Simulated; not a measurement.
# Ca2I2F10, a composed functional: a self-consistent calculation at fixed positions

Program: an electronic-structure code (development build), plane waves with its own PAW datasets. The cell is a known structure type with other elements put in, at an estimated volume, with no exact symmetry. It was generated, and needn't be a real material.

## Input

Lengths are in Å, energies in eV and positions fractional. Keys for the starting density, mixing and convergence are left out.

```yaml
crystal:
  lattice:
    - [4.77889337, 3.45552575, 0.04056914]
    - [4.75218846, -3.41869628, 0.00555008]
    - [3.36766206, -0.02376311, -7.14908002]
  atoms:
    - { symbol: Ca, position: [0.539773, 0.468497, 0.742831] }
    - { symbol: Ca, position: [0.458585, 0.538469, 0.246813] }
    - { symbol: I, position: [0.98879, 0.012635, 0.002093] }
    - { symbol: I, position: [0.995614, 0.005009, 0.495106] }
    - { symbol: F, position: [0.94272, 0.058352, 0.754804] }
    - { symbol: F, position: [0.056655, 0.943393, 0.254985] }
    - { symbol: F, position: [0.737412, 0.285143, 0.031601] }
    - { symbol: F, position: [0.713897, 0.261598, 0.466444] }
    - { symbol: F, position: [0.267074, 0.698608, 0.979711] }
    - { symbol: F, position: [0.286971, 0.737641, 0.522385] }
    - { symbol: F, position: [0.758964, 0.792017, 0.118753] }
    - { symbol: F, position: [0.2094, 0.249614, 0.386259] }
    - { symbol: F, position: [0.237133, 0.199032, 0.891508] }
    - { symbol: F, position: [0.807882, 0.759569, 0.610513] }
kpoints:
  mp_grid: { grid: [4, 4, 3], shift: [0.5, 0.5, 0.0] }
magnetization:
  spin_polarized: false
scf:
  occupations: { method: fermi_dirac }
  lower_state_search: "off"
hamiltonian:
  pseudopotentials: { kind: paw }
  xc: { exchange: { slater: 0.59, rpw86: 0.41 }, correlation: lda }
basis:
  ecutwfc: 420
```

## Result

- Free energy: -26602.4604 eV per cell, -1900.1757 eV per atom (its zero depends on the PAW datasets)
- Energy extrapolated to zero smearing: -26602.3331 eV per cell
- Valence electrons: 124
- k-points at the start of the run: 24
- Spin: not polarised

Electrons near each atom are the smooth valence density's integral over a sphere (radii in Å: Ca 1.40, I 1.40, F 0.96). The spheres may overlap, only waves up to 11 Å⁻¹ are summed, and the values aren't ionic charges.

| Atom | Electrons |
|---|---|
| Ca 1 | 8.33 |
| Ca 2 | 8.37 |
| I 3 | 16.13 |
| I 4 | 16.13 |
| F 5 | 6.82 |
| F 6 | 6.85 |
| F 7 | 6.83 |
| F 8 | 6.80 |
| F 9 | 6.73 |
| F 10 | 6.77 |
| F 11 | 6.76 |
| F 12 | 6.75 |
| F 13 | 6.78 |
| F 14 | 6.79 |

Long-wave Fourier components of the smooth valence density, as its integral over the cell times exp(-iG·r), in electrons:

| h k l | d, Å | Re | Im |
|---|---|---|---|
| 0 0 1 | 7.165 | -0.25 | -2.06 |
| 1 0 0 | 5.410 | 25.3 | 1.01 |
| 0 1 0 | 5.350 | 24.1 | -1.29 |
| 0 1 1 | 4.977 | 3.42 | -1.23 |
| 1 0 1 | 4.973 | -3.97 | 0.40 |
| 1 1 1 | 4.673 | 0.66 | -1.45 |
| 1 1 0 | 4.321 | 52.8 | 0.52 |
| 1 0 -1 | 3.867 | 2.68 | 0.32 |
| 0 1 -1 | 3.822 | -2.72 | -0.73 |
| 1 1 2 | 3.604 | 23.5 | 0.56 |
| 0 0 2 | 3.583 | 23.9 | 0.21 |
| 1 -1 0 | 3.437 | 42.3 | 2.99 |
| 0 1 2 | 3.434 | 42.5 | 0.31 |
| 1 0 2 | 3.417 | 42.2 | 1.16 |

This state isn't known to be the ground state.
